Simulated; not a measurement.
# Sn12Tl4, r2SCAN: a self-consistent calculation at fixed positions

Program: an electronic-structure code (development build), plane waves with its own PAW datasets. The cell is a slab in vacuum. It was generated, and needn't be a real material.

## Input

Lengths are in Å, energies in eV and positions fractional. Keys for the starting density, mixing and convergence are left out.

```yaml
crystal:
  lattice:
    - [6.656253, 0.0, 0.0]
    - [0.272517, -4.736553, 0.0]
    - [0.0, 0.0, 28.48169075]
  atoms:
    - { symbol: Sn, position: [0.875964, 0.506397, 0.35522217] }
    - { symbol: Sn, position: [0.379436, 0.547365, 0.4711585] }
    - { symbol: Sn, position: [0.88585, 0.569645, 0.58375502] }
    - { symbol: Sn, position: [0.38965, 0.582413, 0.70142865] }
    - { symbol: Sn, position: [0.635984, 0.011067, 0.29843734] }
    - { symbol: Sn, position: [0.1235, 0.040114, 0.41603839] }
    - { symbol: Sn, position: [0.628484, 0.051395, 0.53018716] }
    - { symbol: Sn, position: [0.143953, 0.081525, 0.64657018] }
    - { symbol: Sn, position: [0.372849, 0.505587, 0.35889302] }
    - { symbol: Sn, position: [0.890289, 0.53592, 0.46868495] }
    - { symbol: Sn, position: [0.384953, 0.561943, 0.58683718] }
    - { symbol: Sn, position: [0.892039, 0.600551, 0.70156266] }
    - { symbol: Tl, position: [0.130049, 0.018999, 0.30042512] }
    - { symbol: Tl, position: [0.63287, 0.028061, 0.41514581] }
    - { symbol: Tl, position: [0.123486, 0.047072, 0.52709382] }
    - { symbol: Tl, position: [0.634576, 0.076176, 0.6442083] }
kpoints:
  mp_grid: { grid: [3, 4, 1], shift: [0.5, 0.5, 0.0] }
magnetization:
  spin_polarized: false
scf:
  occupations: { method: methfessel_paxton, width: 0.2618 }
  lower_state_search: "off"
hamiltonian:
  pseudopotentials: { kind: paw }
  xc: r2scan
efield:
  axis: 3
  dipole_correction: true
basis:
  ecutwfc: 500
```

## Result

- Free energy: -118292.9909 eV per cell, -7393.3119 eV per atom (its zero depends on the PAW datasets)
- Energy extrapolated to zero smearing: -118293.0036 eV per cell
- Valence electrons: 220
- k-points at the start of the run: 6
- Spin: not polarised

Electrons near each atom are the smooth valence density's integral over a sphere (radii in Å: Sn 1.40, Tl 1.40). The spheres may overlap, only waves up to 11 Å⁻¹ are summed, and the values aren't ionic charges.

| Atom | Electrons |
|---|---|
| Sn 1 | 12.15 |
| Sn 2 | 12.16 |
| Sn 3 | 12.14 |
| Sn 4 | 12.07 |
| Sn 5 | 12.05 |
| Sn 6 | 12.19 |
| Sn 7 | 12.15 |
| Sn 8 | 12.13 |
| Sn 9 | 12.14 |
| Sn 10 | 12.18 |
| Sn 11 | 12.15 |
| Sn 12 | 12.05 |
| Tl 13 | 11.25 |
| Tl 14 | 11.33 |
| Tl 15 | 11.34 |
| Tl 16 | 11.31 |

Long-wave Fourier components of the smooth valence density, as its integral over the cell times exp(-iG·r), in electrons:

| h k l | d, Å | Re | Im |
|---|---|---|---|
| 0 0 1 | 28.482 | -151 | 0.70 |
| 0 0 2 | 14.241 | 19.2 | 0.61 |
| 0 0 3 | 9.494 | 45.5 | -2.58 |
| 0 0 4 | 7.120 | -16.9 | 2.43 |
| 1 0 0 | 6.645 | 1.40 | -0.45 |
| 1 0 1 | 6.471 | 0.73 | -0.09 |
| 1 0 -1 | 6.471 | -3.22 | 1.40 |
| 1 0 2 | 6.022 | -0.04 | 1.43 |
| 1 0 -2 | 6.022 | 1.48 | -2.39 |
| 0 0 5 | 5.696 | -24.3 | -0.21 |
| 1 0 3 | 5.444 | -2.63 | -3.62 |
| 1 0 -3 | 5.444 | 2.56 | 1.87 |
| 1 0 4 | 4.858 | 4.20 | 4.48 |
| 1 0 -4 | 4.858 | -4.61 | -0.18 |

This state isn't known to be the ground state.
